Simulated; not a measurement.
# Tl3, BLYP: a self-consistent calculation at fixed positions

Program: an electronic-structure code (development build), plane waves with its own PAW datasets. The cell is a known structure type with other elements put in, then strained and with its atoms displaced. It was generated, and needn't be a real material.

## Input

Lengths are in Å, energies in eV and positions fractional. Keys for the starting density, mixing and convergence are left out.

```yaml
crystal:
  lattice:
    - [4.830364, 0.03546, -0.024977]
    - [-2.384473, 4.186504, 0.024187]
    - [-0.024349, 0.013169, 4.752659]
  atoms:
    - { symbol: Tl, position: [0.361334, 0.647161, 0.503593] }
    - { symbol: Tl, position: [0.638388, 0.324194, 0.519376] }
    - { symbol: Tl, position: [0.997756, 0.980185, 0.033716] }
kpoints:
  mp_grid: { grid: [4, 4, 4], shift: [0.5, 0.5, 0.5] }
magnetization:
  spin_polarized: false
scf:
  occupations: { method: gaussian, width: 0.0717 }
  lower_state_search: "off"
hamiltonian:
  pseudopotentials: { kind: paw }
  xc: blyp
basis:
  ecutwfc: 420
```

## Result

- Free energy: -34414.7722 eV per cell, -11471.5907 eV per atom (its zero depends on the PAW datasets)
- Energy extrapolated to zero smearing: -34414.7691 eV per cell
- Valence electrons: 39
- k-points at the start of the run: 32
- Spin: not polarised

Electrons near each atom are the smooth valence density's integral over a sphere (radii in Å: Tl 1.40). The spheres may overlap, only waves up to 11 Å⁻¹ are summed, and the values aren't ionic charges.

| Atom | Electrons |
|---|---|
| Tl 1 | 11.45 |
| Tl 2 | 11.45 |
| Tl 3 | 11.21 |

Long-wave Fourier components of the smooth valence density, as its integral over the cell times exp(-iG·r), in electrons:

| h k l | d, Å | Re | Im |
|---|---|---|---|
| 0 0 1 | 4.752 | -10.0 | -0.64 |
| 1 0 0 | 4.215 | -2.66 | 0.12 |
| 0 1 0 | 4.204 | -0.56 | 0.27 |
| 1 -1 0 | 4.162 | 3.42 | -0.50 |
| 1 0 -1 | 3.163 | 17.0 | 2.35 |
| 0 1 1 | 3.158 | 15.5 | -0.48 |
| 1 -1 -1 | 3.149 | 11.0 | 0.67 |
| 1 0 1 | 3.144 | 15.8 | -2.04 |
| 0 1 -1 | 3.140 | 13.8 | 3.52 |
| 1 -1 1 | 3.113 | 11.9 | -3.09 |
| 1 1 0 | 2.440 | 15.7 | 1.68 |
| 2 -1 0 | 2.415 | 14.8 | -1.35 |
| 1 -2 0 | 2.409 | 15.0 | -3.00 |
| 0 0 2 | 2.376 | 14.8 | -3.57 |

This state isn't known to be the ground state.
